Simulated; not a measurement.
# Sr2Ag2Ti2, a composed functional: a self-consistent calculation at fixed positions

Program: an electronic-structure code (development build), plane waves with its own PAW datasets. The cell is a known structure type with other elements put in, then strained and with its atoms displaced. It was generated, and needn't be a real material.

## Input

Lengths are in Å, energies in eV and positions fractional. Keys for the starting density, mixing and convergence are left out.

```yaml
crystal:
  lattice:
    - [4.415768, -0.010475, -0.004093]
    - [-2.216955, 3.874701, -0.006301]
    - [-0.007118, -0.016763, 7.813765]
  atoms:
    - { symbol: Sr, position: [0.976898, 0.978268, 0.988801] }
    - { symbol: Sr, position: [0.071166, 0.024679, 0.50206] }
    - { symbol: Ag, position: [0.405897, 0.705106, 0.224497] }
    - { symbol: Ag, position: [0.606494, 0.321559, 0.73683] }
    - { symbol: Ti, position: [0.329818, 0.648583, 0.729685] }
    - { symbol: Ti, position: [0.659506, 0.326664, 0.232135] }
kpoints:
  mp_grid: { grid: [3, 3, 1], shift: [0, 0, 0] }
magnetization:
  spin_polarized: false
scf:
  occupations: { method: cold, width: 0.161 }
hamiltonian:
  pseudopotentials: { kind: paw }
  xc: { preset: r2scan0, exx: 0.092 }
basis:
  ecutwfc: 500
```

## Result

The hybrid ran on the mesh above. Its free energy and density were then corrected to a 5×5×3 mesh, by adding the change that an r2SCAN run showed between the two meshes.

- Free energy: -27319.6637 eV per cell, -4553.2773 eV per atom (its zero depends on the PAW datasets)
- Valence electrons: 82
- k-points at the start of the run: 5
- Spin: not polarised

Electrons near each atom are the smooth valence density's integral over a sphere (radii in Å: Sr 1.40, Ag 1.40, Ti 1.40). The spheres may overlap, only waves up to 11 Å⁻¹ are summed, and the values aren't ionic charges.

| Atom | Electrons |
|---|---|
| Sr 1 | 8.20 |
| Sr 2 | 8.22 |
| Ag 3 | 18.42 |
| Ag 4 | 18.48 |
| Ti 5 | 10.92 |
| Ti 6 | 10.87 |

Long-wave Fourier components of the smooth valence density, as its integral over the cell times exp(-iG·r), in electrons:

| h k l | d, Å | Re | Im |
|---|---|---|---|
| 0 0 1 | 7.814 | 1.19 | 0.87 |
| 0 0 2 | 3.907 | -33.5 | -10.5 |
| 0 1 0 | 3.869 | -7.63 | 0.09 |
| 1 -1 0 | 3.843 | -3.71 | -1.64 |
| 1 0 0 | 3.828 | -21.1 | -1.06 |
| 0 1 -1 | 3.474 | -12.1 | 5.93 |
| 0 1 1 | 3.462 | 12.3 | 0.30 |
| 1 -1 1 | 3.449 | 12.3 | 5.36 |
| 1 -1 -1 | 3.448 | -12.7 | 0.89 |
| 1 0 -1 | 3.442 | 2.15 | 1.34 |
| 1 0 1 | 3.432 | -3.09 | 4.15 |
| 0 1 -2 | 2.755 | 21.4 | -3.86 |
| 0 1 2 | 2.743 | 24.8 | 4.28 |
| 1 -1 2 | 2.740 | 21.6 | 2.82 |

This state isn't known to be the ground state.
